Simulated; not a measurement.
# Ti3CeCr2, a composed functional: a self-consistent calculation at fixed positions

Program: an electronic-structure code (development build), plane waves with its own PAW datasets. The cell is a known structure type with other elements put in, at an estimated volume. It was generated, and needn't be a real material.

## Input

Lengths are in Å, energies in eV and positions fractional. Keys for the starting density, mixing and convergence are left out.

```yaml
crystal:
  lattice:
    - [5.46130534, 0.0, 0.0]
    - [-2.73065267, 4.72963231, 0.0]
    - [0.0, 0.0, 4.22001333]
  atoms:
    - { symbol: Ti, position: [0.5, 0.0, 0.5] }
    - { symbol: Ti, position: [0.5, 0.5, 0.5] }
    - { symbol: Ti, position: [0.0, 0.5, 0.5] }
    - { symbol: Ce, position: [0.0, 0.0, 0.0] }
    - { symbol: Cr, position: [0.3333, 0.6667, 0.0] }
    - { symbol: Cr, position: [0.6666, 0.3333, 0.0] }
kpoints:
  mp_grid: { grid: [4, 4, 4], shift: [0.0, 0.0, 0.5] }
magnetization:
  spin_polarized: false
scf:
  occupations: { method: fermi_dirac }
  lower_state_search: "off"
hamiltonian:
  pseudopotentials: { kind: paw }
  xc:
    exchange: { pbe: { weight: 1.0, kappa: 0.738, mu: 0.1769 } }
    correlation: pbesol
basis:
  ecutwfc: 420
```

## Result

- Free energy: -20744.2448 eV per cell, -3457.3741 eV per atom (its zero depends on the PAW datasets)
- Energy extrapolated to zero smearing: -20744.0427 eV per cell
- Valence electrons: 76
- k-points at the start of the run: 14
- Spin: not polarised

Electrons near each atom are the smooth valence density's integral over a sphere (radii in Å: Ti 1.40, Ce 1.40, Cr 1.40). The spheres may overlap, only waves up to 11 Å⁻¹ are summed, and the values aren't ionic charges.

| Atom | Electrons |
|---|---|
| Ti 1 | 11.13 |
| Ti 2 | 11.13 |
| Ti 3 | 11.13 |
| Ce 4 | 9.36 |
| Cr 5 | 13.50 |
| Cr 6 | 13.50 |

Long-wave Fourier components of the smooth valence density, as its integral over the cell times exp(-iG·r), in electrons:

| h k l | d, Å | Re | Im |
|---|---|---|---|
| 0 1 0 | 4.730 | -13.5 | 0.00 |
| 1 0 0 | 4.730 | -13.5 | 0.00 |
| 1 -1 0 | 4.730 | -13.5 | 0.00 |
| 0 0 1 | 4.220 | 2.42 | 0.00 |
| 0 1 1 | 3.149 | 2.87 | 0.00 |
| 0 1 -1 | 3.149 | 2.87 | 0.00 |
| 1 0 1 | 3.149 | 2.87 | 0.00 |
| 1 0 -1 | 3.149 | 2.87 | 0.00 |
| 1 -1 1 | 3.149 | 2.87 | 0.00 |
| 1 -1 -1 | 3.149 | 2.87 | 0.00 |
| 1 1 0 | 2.731 | 14.7 | 0.01 |
| 1 -2 0 | 2.731 | 14.7 | 0.01 |
| 2 -1 0 | 2.731 | 14.7 | 0.01 |
| 0 2 0 | 2.365 | 12.4 | 0.00 |

This state isn't known to be the ground state.
